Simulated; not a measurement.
# Te4Tm2, a composed functional: a self-consistent calculation at fixed positions

Program: an electronic-structure code (development build), plane waves with its own PAW datasets. The cell is a known structure type with other elements put in, at an estimated volume. It was generated, and needn't be a real material.

## Input

Lengths are in Å, energies in eV and positions fractional. Keys for the starting density, mixing and convergence are left out.

```yaml
crystal:
  lattice:
    - [4.47059578, 0.0, 0.0]
    - [0.0, 4.47059578, 0.0]
    - [0.0, 0.0, 9.00399246]
  atoms:
    - { symbol: Te, position: [0.0, 0.0, 0.0] }
    - { symbol: Te, position: [0.5, 0.5, 0.0] }
    - { symbol: Te, position: [0.5, 0.0, 0.638] }
    - { symbol: Te, position: [0.0, 0.5, 0.362] }
    - { symbol: Tm, position: [0.5, 0.0, 0.275], spin: 2.0 }
    - { symbol: Tm, position: [0.0, 0.5, 0.725], spin: 2.0 }
kpoints:
  mp_grid: { grid: [2, 2, 1], shift: [0, 0, 0] }
magnetization:
  spin_polarized: true
scf:
  occupations: { method: fermi_dirac }
hamiltonian:
  pseudopotentials: { kind: paw }
  xc: { preset: r2scan0, exx: 0.061 }
basis:
  ecutwfc: 500
```

## Result

The hybrid ran on the mesh above. Its free energy and density were then corrected to a 4×4×2 mesh, by adding the change that an r2SCAN run showed between the two meshes.

- Free energy: -53830.2221 eV per cell, -8971.7037 eV per atom (its zero depends on the PAW datasets)
- Valence electrons: 110
- Spin: collinear
- Total spin moment of the cell: about 3.4 μB

Electrons near each atom are the smooth valence density's integral over a sphere (radii in Å: Te 1.40, Tm 1.40). The spheres may overlap, only waves up to 11 Å⁻¹ are summed, and the values aren't ionic charges. The spin moments are the program's own, from other spheres that don't overlap.

| Atom | Electrons | Spin moment, μB |
|---|---|---|
| Te 1 | 14.08 | 0.01 |
| Te 2 | 14.08 | 0.01 |
| Te 3 | 14.22 | 0.05 |
| Te 4 | 14.22 | 0.05 |
| Tm 5 | 20.57 | 1.73 |
| Tm 6 | 20.57 | 1.73 |

Long-wave Fourier components of the smooth valence density, as its integral over the cell times exp(-iG·r), in electrons:

| h k l | d, Å | Re | Im |
|---|---|---|---|
| 0 0 1 | 9.004 | 3.57 | 0.00 |
| 0 0 2 | 4.502 | -15.2 | 0.00 |
| 0 1 1 | 4.004 | 0.00 | -17.6 |
| 0 1 -1 | 4.004 | 0.00 | 17.6 |
| 1 0 1 | 4.004 | 0.00 | 17.6 |
| 1 0 -1 | 4.004 | 0.00 | -17.6 |
| 0 1 2 | 3.172 | 0.00 | -9.62 |
| 0 1 -2 | 3.172 | 0.00 | 9.62 |
| 1 0 2 | 3.172 | 0.00 | 9.62 |
| 1 0 -2 | 3.172 | 0.00 | -9.62 |
| 1 1 0 | 3.161 | -32.2 | 0.00 |
| 1 -1 0 | 3.161 | -32.2 | 0.00 |
| 0 0 3 | 3.001 | 48.8 | 0.00 |
| 1 1 1 | 2.983 | 35.7 | 0.00 |

This state isn't known to be the ground state. A hybrid can settle in a wrong state on a partly filled d or f shell, so these values are doubtful.
